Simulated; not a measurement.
# WBa2MnF6, PBE: a self-consistent calculation at fixed positions

Program: an electronic-structure code (development build), plane waves with its own PAW datasets. The cell is a known structure type with other elements put in, then strained and with its atoms displaced. It was generated, and needn't be a real material.

## Input

Lengths are in Å, energies in eV and positions fractional. Keys for the starting density, mixing and convergence are left out.

```yaml
crystal:
  lattice:
    - [0.015999, 3.980127, 4.105003]
    - [4.169642, -0.035644, 4.156645]
    - [4.165628, 4.027756, -0.03163]
  atoms:
    - { symbol: W, position: [0.982009, 0.012304, 0.010328] }
    - { symbol: Ba, position: [0.243116, 0.26893, 0.252611] }
    - { symbol: Ba, position: [0.747507, 0.756959, 0.734386] }
    - { symbol: Mn, position: [0.485249, 0.480975, 0.510573] }
    - { symbol: F, position: [0.770042, 0.210347, 0.250346] }
    - { symbol: F, position: [0.253482, 0.775051, 0.225534] }
    - { symbol: F, position: [0.223734, 0.775514, 0.765711] }
    - { symbol: F, position: [0.772026, 0.238914, 0.77647] }
    - { symbol: F, position: [0.223171, 0.215992, 0.792973] }
    - { symbol: F, position: [0.775457, 0.778159, 0.225815] }
kpoints:
  mp_grid: { grid: [4, 4, 4], shift: [0.5, 0.5, 0.5] }
magnetization:
  spin_polarized: false
scf:
  occupations: { method: fermi_dirac }
  lower_state_search: "off"
hamiltonian:
  pseudopotentials: { kind: paw }
  xc: pbe
basis:
  ecutwfc: 420
```

## Result

- Free energy: -31028.4182 eV per cell, -3102.8418 eV per atom (its zero depends on the PAW datasets)
- Energy extrapolated to zero smearing: -31028.1775 eV per cell
- Valence electrons: 91
- k-points at the start of the run: 32
- Spin: not polarised

Electrons near each atom are the smooth valence density's integral over a sphere (radii in Å: W 1.40, Ba 1.40, Mn 1.40, F 0.96). The spheres may overlap, only waves up to 11 Å⁻¹ are summed, and the values aren't ionic charges.

| Atom | Electrons |
|---|---|
| W 1 | 14.46 |
| Ba 2 | 7.46 |
| Ba 3 | 7.46 |
| Mn 4 | 14.39 |
| F 5 | 6.86 |
| F 6 | 6.79 |
| F 7 | 6.76 |
| F 8 | 6.88 |
| F 9 | 6.85 |
| F 10 | 6.85 |

Long-wave Fourier components of the smooth valence density, as its integral over the cell times exp(-iG·r), in electrons:

| h k l | d, Å | Re | Im |
|---|---|---|---|
| 0 1 0 | 4.779 | 3.74 | -2.18 |
| 0 0 1 | 4.773 | 2.26 | -0.07 |
| 1 1 1 | 4.723 | 3.38 | -2.42 |
| 1 0 0 | 4.699 | 2.47 | -0.06 |
| 0 1 1 | 4.160 | 23.7 | -1.31 |
| 1 1 0 | 4.146 | 23.7 | 2.54 |
| 1 0 1 | 4.021 | 23.7 | 0.01 |
| 1 2 1 | 2.944 | 14.1 | -0.91 |
| 1 0 -1 | 2.929 | 14.1 | 0.69 |
| 0 1 -1 | 2.916 | 14.3 | 1.68 |
| 1 1 2 | 2.895 | 13.6 | 1.13 |
| 1 -1 0 | 2.887 | 13.7 | 2.24 |
| 2 1 1 | 2.857 | 13.4 | 5.98 |
| 1 2 0 | 2.511 | -3.52 | -3.54 |

This state isn't known to be the ground state.
